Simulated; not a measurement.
# Cr2Nd2, PBE: a self-consistent calculation at fixed positions

Program: an electronic-structure code (development build), plane waves with its own PAW datasets. The cell is a known structure type with other elements put in, at an estimated volume. It was generated, and needn't be a real material.

## Input

Lengths are in Å, energies in eV and positions fractional. Keys for the starting density, mixing and convergence are left out.

```yaml
crystal:
  lattice:
    - [2.72023035, 2.72023035, 5.44046069]
    - [5.44046069, 2.72023035, 2.72023035]
    - [2.72023035, 5.44046069, 2.72023035]
  atoms:
    - { symbol: Cr, position: [0.25, 0.25, 0.25], spin: 3.0 }
    - { symbol: Cr, position: [0.75, 0.75, 0.75], spin: 3.0 }
    - { symbol: Nd, position: [0.0, 0.0, 0.0], spin: 3.0 }
    - { symbol: Nd, position: [0.5, 0.5, 0.5], spin: 3.0 }
kpoints:
  mp_grid: { grid: [6, 6, 6], shift: [0.5, 0.5, 0.5] }
magnetization:
  spin_polarized: true
scf:
  occupations: { method: fermi_dirac }
hamiltonian:
  pseudopotentials: { kind: paw }
  xc: pbe
basis:
  ecutwfc: 420
```

## Result

- Free energy: -21412.9797 eV per cell, -5353.2449 eV per atom (its zero depends on the PAW datasets)
- Energy extrapolated to zero smearing: -21412.7996 eV per cell
- Valence electrons: 56
- k-points at the start of the run: 108 (the crystal's symmetry wasn't imposed)
- Spin: collinear
- Total spin moment of the cell: about -0.1 μB

Electrons near each atom are the smooth valence density's integral over a sphere (radii in Å: Cr 1.40, Nd 1.40). The spheres may overlap, only waves up to 11 Å⁻¹ are summed, and the values aren't ionic charges. The spin moments are the program's own, from other spheres that don't overlap.

| Atom | Electrons | Spin moment, μB |
|---|---|---|
| Cr 1 | 13.50 | 2.81 |
| Cr 2 | 13.50 | 2.81 |
| Nd 3 | 11.93 | -2.85 |
| Nd 4 | 11.93 | -2.85 |

Long-wave Fourier components of the smooth valence density, as its integral over the cell times exp(-iG·r), in electrons:

| h k l | d, Å | Re | Im |
|---|---|---|---|
| 2 2 2 | 3.141 | -5.52 | 0.00 |
| 0 1 1 | 3.141 | -5.53 | 0.00 |
| 1 1 0 | 3.141 | -5.53 | 0.00 |
| 1 0 1 | 3.141 | -5.53 | 0.00 |
| 1 1 2 | 2.720 | 29.0 | 0.00 |
| 1 2 1 | 2.720 | 29.0 | 0.00 |
| 2 1 1 | 2.720 | 29.0 | 0.00 |
| 2 3 3 | 1.923 | 18.4 | 0.00 |
| 3 2 3 | 1.923 | 18.4 | 0.00 |
| 3 3 2 | 1.923 | 18.4 | 0.00 |
| 0 1 -1 | 1.923 | 18.4 | 0.00 |
| 1 0 -1 | 1.923 | 18.4 | 0.00 |
| 1 -1 0 | 1.923 | 18.4 | 0.00 |
| 3 3 4 | 1.640 | -7.23 | 0.00 |

This state isn't known to be the ground state. An open f shell has many self-consistent states, and a run often ends in a higher one.
